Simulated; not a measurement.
# YbGe2Al2, a composed functional: a self-consistent calculation at fixed positions

Program: an electronic-structure code (development build), plane waves with its own PAW datasets. The cell is strained, with displaced atoms. It was generated, and needn't be a real material.

## Input

Lengths are in Å, energies in eV and positions fractional. Keys for the starting density, mixing and convergence are left out.

```yaml
crystal:
  lattice:
    - [2.20155, 3.672755, 0.136867]
    - [-2.013717, 3.564309, 0.016502]
    - [0.203205, 0.149491, 7.13843]
  atoms:
    - { symbol: Yb, position: [0.027249, 0.990984, 0.998878] }
    - { symbol: Ge, position: [0.300077, 0.316988, 0.740896] }
    - { symbol: Ge, position: [0.611516, 0.700939, 0.25909] }
    - { symbol: Al, position: [0.328165, 0.317752, 0.376166] }
    - { symbol: Al, position: [0.67659, 0.671064, 0.629335] }
kpoints:
  mp_grid: { grid: [5, 5, 3], shift: [0.0, 0.5, 0.5] }
magnetization:
  spin_polarized: false
scf:
  occupations: { method: fermi_dirac }
  lower_state_search: standard
hamiltonian:
  pseudopotentials: { kind: paw }
  xc: { exchange: r2scan, correlation: pbesol }
basis:
  ecutwfc: 500
```

## Result

- Free energy: -23521.0240 eV per cell, -4704.2048 eV per atom (its zero depends on the PAW datasets)
- Energy extrapolated to zero smearing: -23520.9871 eV per cell
- Valence electrons: 58
- k-points at the start of the run: 38
- Spin: not polarised

Electrons near each atom are the smooth valence density's integral over a sphere (radii in Å: Yb 1.40, Ge 1.40, Al 1.40). The spheres may overlap, only waves up to 11 Å⁻¹ are summed, and the values aren't ionic charges.

| Atom | Electrons |
|---|---|
| Yb 1 | 22.03 |
| Ge 2 | 13.30 |
| Ge 3 | 13.28 |
| Al 4 | 2.15 |
| Al 5 | 2.09 |

Long-wave Fourier components of the smooth valence density, as its integral over the cell times exp(-iG·r), in electrons:

| h k l | d, Å | Re | Im |
|---|---|---|---|
| 0 0 1 | 7.125 | 17.4 | 0.20 |
| 1 0 0 | 3.717 | 5.45 | -6.52 |
| 1 1 0 | 3.613 | 4.79 | -4.87 |
| 0 0 2 | 3.563 | -3.36 | 0.27 |
| 0 1 0 | 3.559 | 9.55 | 1.44 |
| 1 0 1 | 3.393 | 34.3 | 2.09 |
| 1 1 1 | 3.275 | 2.82 | -5.40 |
| 0 1 -1 | 3.219 | -0.28 | 1.97 |
| 1 0 -1 | 3.205 | 2.46 | -7.46 |
| 1 1 -1 | 3.171 | 33.3 | 1.68 |
| 0 1 1 | 3.150 | 35.6 | -0.01 |
| 1 0 2 | 2.666 | 23.6 | -0.11 |
| 1 1 2 | 2.589 | 26.2 | 1.12 |
| 0 1 -2 | 2.553 | 22.6 | 0.15 |

This state isn't known to be the ground state.
